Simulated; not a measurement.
# Zn2, a composed functional: a self-consistent calculation at fixed positions

Program: an electronic-structure code (development build), plane waves with its own PAW datasets. The cell matches entry 9008522 of the Crystallography Open Database, at 1.014 times its volume per atom.

## Input

Lengths are in Å, energies in eV and positions fractional. Keys for the starting density, mixing and convergence are left out.

```yaml
crystal:
  lattice:
    - [2.67706278, 0.0, 0.0]
    - [-1.33853139, 2.31839986, 0.0]
    - [0.0, 0.0, 4.96946354]
  atoms:
    - { symbol: Zn, position: [0.33333, 0.66667, 0.25] }
    - { symbol: Zn, position: [0.66666, 0.33333, 0.75] }
kpoints:
  mp_grid: { grid: [8, 8, 4], shift: [0.0, 0.0, 0.5] }
magnetization:
  spin_polarized: false
scf:
  occupations: { method: fermi_dirac }
  lower_state_search: "off"
hamiltonian:
  pseudopotentials: { kind: paw }
  xc: { exchange: r2scan, correlation: pbe }
basis:
  ecutwfc: 500
```

## Result

- Free energy: -6650.0511 eV per cell, -3325.0256 eV per atom (its zero depends on the PAW datasets)
- Energy extrapolated to zero smearing: -6650.0384 eV per cell
- Valence electrons: 24
- k-points at the start of the run: 20
- Spin: not polarised

Electrons near each atom are the smooth valence density's integral over a sphere (radii in Å: Zn 1.40). The spheres may overlap, only waves up to 11 Å⁻¹ are summed, and the values aren't ionic charges.

| Atom | Electrons |
|---|---|
| Zn 1 | 11.23 |
| Zn 2 | 11.23 |

Long-wave Fourier components of the smooth valence density, as its integral over the cell times exp(-iG·r), in electrons:

| h k l | d, Å | Re | Im |
|---|---|---|---|
| 0 0 2 | 2.485 | -15.1 | 0.00 |
| 0 1 0 | 2.318 | -7.13 | 0.00 |
| 1 0 0 | 2.318 | -7.13 | 0.00 |
| 1 -1 0 | 2.318 | -7.13 | 0.00 |
| 0 1 1 | 2.101 | 11.4 | 0.00 |
| 0 1 -1 | 2.101 | -11.4 | 0.00 |
| 1 0 1 | 2.101 | -11.4 | 0.00 |
| 1 0 -1 | 2.101 | 11.4 | 0.00 |
| 1 -1 1 | 2.101 | 11.4 | 0.00 |
| 1 -1 -1 | 2.101 | -11.4 | 0.00 |
| 0 1 2 | 1.695 | 5.54 | 0.00 |
| 0 1 -2 | 1.695 | 5.54 | 0.00 |
| 1 0 2 | 1.695 | 5.54 | 0.00 |
| 1 0 -2 | 1.695 | 5.54 | 0.00 |

This state isn't known to be the ground state.
